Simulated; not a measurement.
# Co8Ir4, r2SCAN: a self-consistent calculation at fixed positions

Program: an electronic-structure code (development build), plane waves with its own PAW datasets. The cell is a known structure type with other elements put in, at an estimated volume. It was generated, and needn't be a real material.

## Input

Lengths are in Å, energies in eV and positions fractional. Keys for the starting density, mixing and convergence are left out.

```yaml
crystal:
  lattice:
    - [4.81874, 0.0, 0.0]
    - [-2.40937, 4.173154, 0.0]
    - [0.0, 0.0, 9.616939]
  atoms:
    - { symbol: Co, position: [0.333, 0.0, 0.0] }
    - { symbol: Co, position: [0.667, 0.667, 0.0] }
    - { symbol: Co, position: [0.0, 0.333, 0.0] }
    - { symbol: Co, position: [0.667, 0.0, 0.5] }
    - { symbol: Co, position: [0.333, 0.333, 0.5] }
    - { symbol: Co, position: [0.0, 0.667, 0.5] }
    - { symbol: Co, position: [0.0, 0.0, 0.25] }
    - { symbol: Co, position: [0.0, 0.0, 0.75] }
    - { symbol: Ir, position: [0.3333, 0.6667, 0.25] }
    - { symbol: Ir, position: [0.3334, 0.6667, 0.75] }
    - { symbol: Ir, position: [0.6667, 0.3333, 0.25] }
    - { symbol: Ir, position: [0.6667, 0.3334, 0.75] }
kpoints:
  mp_grid: { grid: [4, 4, 2], shift: [0.0, 0.0, 0.5] }
magnetization:
  spin_polarized: false
scf:
  occupations: { method: gaussian, width: 0.2239 }
  lower_state_search: "off"
hamiltonian:
  pseudopotentials: { kind: paw }
  xc: r2scan
basis:
  ecutwfc: 500
```

## Result

- Free energy: -88832.8977 eV per cell, -7402.7415 eV per atom (its zero depends on the PAW datasets)
- Energy extrapolated to zero smearing: -88832.4410 eV per cell
- Valence electrons: 204
- k-points at the start of the run: 10
- Spin: not polarised

Electrons near each atom are the smooth valence density's integral over a sphere (radii in Å: Co 1.39, Ir 1.40). The spheres may overlap, only waves up to 11 Å⁻¹ are summed, and the values aren't ionic charges.

| Atom | Electrons |
|---|---|
| Co 1 | 16.15 |
| Co 2 | 16.15 |
| Co 3 | 16.15 |
| Co 4 | 16.15 |
| Co 5 | 16.15 |
| Co 6 | 16.15 |
| Co 7 | 16.26 |
| Co 8 | 16.26 |
| Ir 9 | 15.60 |
| Ir 10 | 15.60 |
| Ir 11 | 15.60 |
| Ir 12 | 15.60 |

Long-wave Fourier components of the smooth valence density, as its integral over the cell times exp(-iG·r), in electrons:

| h k l | d, Å | Re | Im |
|---|---|---|---|
| 0 0 2 | 4.809 | 5.25 | 0.00 |
| 0 1 0 | 4.173 | 3.43 | 0.00 |
| 1 0 0 | 4.173 | 3.43 | 0.00 |
| 1 -1 0 | 4.173 | 3.42 | 0.00 |
| 0 1 2 | 3.152 | -4.92 | 0.00 |
| 0 1 -2 | 3.152 | -4.92 | 0.00 |
| 1 0 2 | 3.152 | -4.92 | 0.00 |
| 1 0 -2 | 3.152 | -4.92 | 0.00 |
| 1 -1 2 | 3.152 | -4.91 | 0.00 |
| 1 -1 -2 | 3.152 | -4.91 | 0.00 |
| 1 1 0 | 2.409 | 19.5 | -0.01 |
| 2 -1 0 | 2.409 | 19.5 | 0.00 |
| 1 -2 0 | 2.409 | 19.5 | 0.00 |
| 0 0 4 | 2.404 | 118 | 0.00 |

This state isn't known to be the ground state.
